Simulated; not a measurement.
# HSnSrGa, a composed functional: a self-consistent calculation at fixed positions

Program: an electronic-structure code (development build), plane waves with its own PAW datasets. The cell is a known structure type with other elements put in, then strained and with its atoms displaced. It was generated, and needn't be a real material.

## Input

Lengths are in Å, energies in eV and positions fractional. Keys for the starting density, mixing and convergence are left out.

```yaml
crystal:
  lattice:
    - [2.232964, 3.880639, 0.004353]
    - [-2.230504, 3.879219, 0.000961]
    - [0.004007, 0.003625, 5.292445]
  atoms:
    - { symbol: H, position: [0.687573, 0.656496, 0.9081] }
    - { symbol: Sn, position: [0.325601, 0.325326, 0.431618] }
    - { symbol: Sr, position: [0.005239, 0.99093, 0.004835] }
    - { symbol: Ga, position: [0.671669, 0.666461, 0.559308] }
kpoints:
  mp_grid: { grid: [5, 5, 4], shift: [0.5, 0.0, 0.0] }
magnetization:
  spin_polarized: false
scf:
  occupations: { method: fermi_dirac }
  lower_state_search: "off"
hamiltonian:
  pseudopotentials: { kind: paw }
  xc:
    exchange: { pbe: { weight: 1.0, kappa: 0.728, mu: 0.1914 } }
    correlation: { pbe: { weight: 1.0, beta: 0.0636 } }
basis:
  ecutwfc: 420
```

## Result

- Free energy: -13315.0040 eV per cell, -3328.7510 eV per atom (its zero depends on the PAW datasets)
- Energy extrapolated to zero smearing: -13315.0031 eV per cell
- Valence electrons: 38
- k-points at the start of the run: 51
- Spin: not polarised

Electrons near each atom are the smooth valence density's integral over a sphere (radii in Å: H 0.66, Sn 1.40, Sr 1.40, Ga 1.40). The spheres may overlap, only waves up to 11 Å⁻¹ are summed, and the values aren't ionic charges.

| Atom | Electrons |
|---|---|
| H 1 | 0.64 |
| Sn 2 | 12.39 |
| Sr 3 | 7.97 |
| Ga 4 | 12.08 |

Long-wave Fourier components of the smooth valence density, as its integral over the cell times exp(-iG·r), in electrons:

| h k l | d, Å | Re | Im |
|---|---|---|---|
| 0 0 1 | 5.292 | -12.9 | -0.42 |
| 1 1 0 | 3.880 | -5.75 | -1.19 |
| 1 0 0 | 3.870 | -3.82 | 0.78 |
| 0 1 0 | 3.868 | -4.25 | 1.06 |
| 1 1 1 | 3.131 | 19.6 | 0.65 |
| 1 1 -1 | 3.127 | 7.38 | 0.79 |
| 1 0 1 | 3.127 | 5.66 | -0.64 |
| 0 1 -1 | 3.124 | 18.7 | 0.57 |
| 0 1 1 | 3.122 | 5.87 | -0.30 |
| 1 0 -1 | 3.121 | 18.6 | -0.12 |
| 0 0 2 | 2.646 | 15.1 | 0.07 |
| 2 1 0 | 2.239 | 16.9 | 0.28 |
| 1 2 0 | 2.237 | 16.9 | 0.91 |
| 1 -1 0 | 2.232 | 16.9 | -0.62 |

This state isn't known to be the ground state.
